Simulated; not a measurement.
# Ag2Te4Ga2, r2SCAN with spin-orbit coupling: a self-consistent calculation at fixed positions

Program: an electronic-structure code (development build), plane waves with its own PAW datasets. The cell is strained, with displaced atoms. It was generated, and needn't be a real material.

## Input

Lengths are in Å, energies in eV and positions fractional. Keys for the starting density, mixing and convergence are left out.

```yaml
crystal:
  lattice:
    - [-0.002347, 6.154935, 0.010482]
    - [6.124072, -0.002347, 0.012174]
    - [3.049304, 3.066342, -5.802696]
  atoms:
    - { symbol: Ag, position: [0.015667, 0.973866, 0.999162] }
    - { symbol: Ag, position: [0.752513, 0.226153, 0.476335] }
    - { symbol: Te, position: [0.386061, 0.399318, 0.730612] }
    - { symbol: Te, position: [0.626566, 0.106078, 0.238302] }
    - { symbol: Te, position: [0.886641, 0.85519, 0.756334] }
    - { symbol: Te, position: [0.130455, 0.609711, 0.260283] }
    - { symbol: Ga, position: [0.490473, 0.517573, 0.975218] }
    - { symbol: Ga, position: [0.262689, 0.742937, 0.481716] }
kpoints:
  mp_grid: { grid: [4, 4, 3], shift: [0.5, 0.0, 0.5] }
magnetization:
  noncollinear: true
  spin_orbit: true
scf:
  occupations: { method: gaussian, width: 0.2489 }
hamiltonian:
  pseudopotentials: { kind: paw_fr }
  xc: r2scan
basis:
  ecutwfc: 500
```

## Result

- Free energy: -50703.4981 eV per cell, -6337.9373 eV per atom (its zero depends on the PAW datasets)
- Energy extrapolated to zero smearing: -50703.4981 eV per cell
- Valence electrons: 128
- k-points at the start of the run: 24
- Spin: spinor wavefunctions, with every site's spin moment under 0.01 μB

Electrons near each atom are the smooth valence density's integral over a sphere (radii in Å: Ag 1.40, Te 1.40, Ga 1.40). The spheres may overlap, only waves up to 11 Å⁻¹ are summed, and the values aren't ionic charges.

| Atom | Electrons |
|---|---|
| Ag 1 | 18.28 |
| Ag 2 | 18.23 |
| Te 3 | 14.31 |
| Te 4 | 14.30 |
| Te 5 | 14.29 |
| Te 6 | 14.34 |
| Ga 7 | 12.09 |
| Ga 8 | 12.25 |

Long-wave Fourier components of the smooth valence density, as the integral over the cell of the density times exp(-iG·r), in electrons:

| h k l | d, Å | Re | Im |
|---|---|---|---|
| 0 0 1 | 5.814 | -0.87 | -1.99 |
| 1 0 0 | 5.447 | 4.37 | 2.77 |
| 1 0 1 | 5.432 | 7.37 | -6.01 |
| 0 1 0 | 5.427 | 4.74 | 1.72 |
| 0 1 1 | 5.410 | 2.55 | 4.49 |
| 1 -1 0 | 4.343 | -0.47 | 3.39 |
| 1 1 1 | 4.340 | 0.39 | 0.29 |
| 1 1 0 | 3.486 | 47.2 | 43.9 |
| 1 -1 1 | 3.480 | 49.2 | 40.7 |
| 1 -1 -1 | 3.479 | 41.0 | -52.0 |
| 1 1 2 | 3.469 | 47.3 | -30.6 |
| 1 0 -1 | 3.285 | 4.09 | -2.68 |
| 0 1 -1 | 3.281 | 7.65 | 10.9 |
| 1 0 2 | 3.275 | 2.09 | 3.38 |

This state isn't known to be the ground state.
